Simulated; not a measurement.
# Sn4Ge2Ga2N2, PBE: a self-consistent calculation at fixed positions

Program: an electronic-structure code (development build), plane waves with its own PAW datasets. The cell is a known structure type with other elements put in, then strained and with its atoms displaced. It was generated, and needn't be a real material.

## Input

Lengths are in Å, energies in eV and positions fractional. Keys for the starting density, mixing and convergence are left out.

```yaml
crystal:
  lattice:
    - [6.496941, -0.058957, 0.14969]
    - [-0.034241, 3.869503, -0.023156]
    - [-2.517833, -0.023976, 8.236832]
  atoms:
    - { symbol: Sn, position: [0.803617, 0.249892, 0.03761] }
    - { symbol: Sn, position: [0.19743, 0.73319, 0.959876] }
    - { symbol: Sn, position: [0.806893, 0.249678, 0.622479] }
    - { symbol: Sn, position: [0.189488, 0.751247, 0.390828] }
    - { symbol: Ge, position: [0.341106, 0.260491, 0.707959] }
    - { symbol: Ge, position: [0.661233, 0.743102, 0.293078] }
    - { symbol: Ga, position: [0.45418, 0.244529, 0.247431] }
    - { symbol: Ga, position: [0.538875, 0.738701, 0.754549] }
    - { symbol: "N", position: [0.180555, 0.253869, 0.170784] }
    - { symbol: "N", position: [0.806503, 0.738576, 0.830827] }
kpoints:
  mp_grid: { grid: [3, 5, 2], shift: [0.5, 0.0, 0.0] }
magnetization:
  spin_polarized: false
scf:
  occupations: { method: cold, width: 0.0342 }
  lower_state_search: "off"
hamiltonian:
  pseudopotentials: { kind: paw }
  xc: pbe
basis:
  ecutwfc: 420
```

## Result

- Free energy: -41014.9612 eV per cell, -4101.4961 eV per atom (its zero depends on the PAW datasets)
- Energy extrapolated to zero smearing: -41014.9610 eV per cell
- Valence electrons: 120
- k-points at the start of the run: 16
- Spin: not polarised

Electrons near each atom are the smooth valence density's integral over a sphere (radii in Å: Sn 1.40, Ge 1.40, Ga 1.40, N 1.02). The spheres may overlap, only waves up to 11 Å⁻¹ are summed, and the values aren't ionic charges.

| Atom | Electrons |
|---|---|
| Sn 1 | 12.05 |
| Sn 2 | 12.05 |
| Sn 3 | 12.00 |
| Sn 4 | 12.00 |
| Ge 5 | 13.09 |
| Ge 6 | 13.01 |
| Ga 7 | 12.91 |
| Ga 8 | 13.11 |
| N 9 | 4.82 |
| N 10 | 4.87 |

Long-wave Fourier components of the smooth valence density, as its integral over the cell times exp(-iG·r), in electrons:

| h k l | d, Å | Re | Im |
|---|---|---|---|
| 0 0 1 | 8.292 | 3.88 | 0.98 |
| 1 0 0 | 6.256 | -16.1 | -0.17 |
| 1 0 -1 | 5.805 | 8.07 | 1.05 |
| 1 0 1 | 4.449 | 3.60 | 0.10 |
| 0 0 2 | 4.146 | -24.6 | 0.52 |
| 1 0 -2 | 3.988 | 24.2 | -0.68 |
| 0 1 0 | 3.869 | -2.87 | -0.08 |
| 0 1 -1 | 3.521 | -2.68 | 1.19 |
| 0 1 1 | 3.491 | 0.91 | -2.20 |
| 1 -1 0 | 3.321 | -3.37 | 0.73 |
| 1 1 0 | 3.261 | 4.35 | 0.47 |
| 1 -1 -1 | 3.236 | 3.39 | 1.44 |
| 2 0 -1 | 3.229 | 14.3 | 0.83 |
| 1 1 -1 | 3.203 | -2.78 | -1.88 |

This state isn't known to be the ground state.
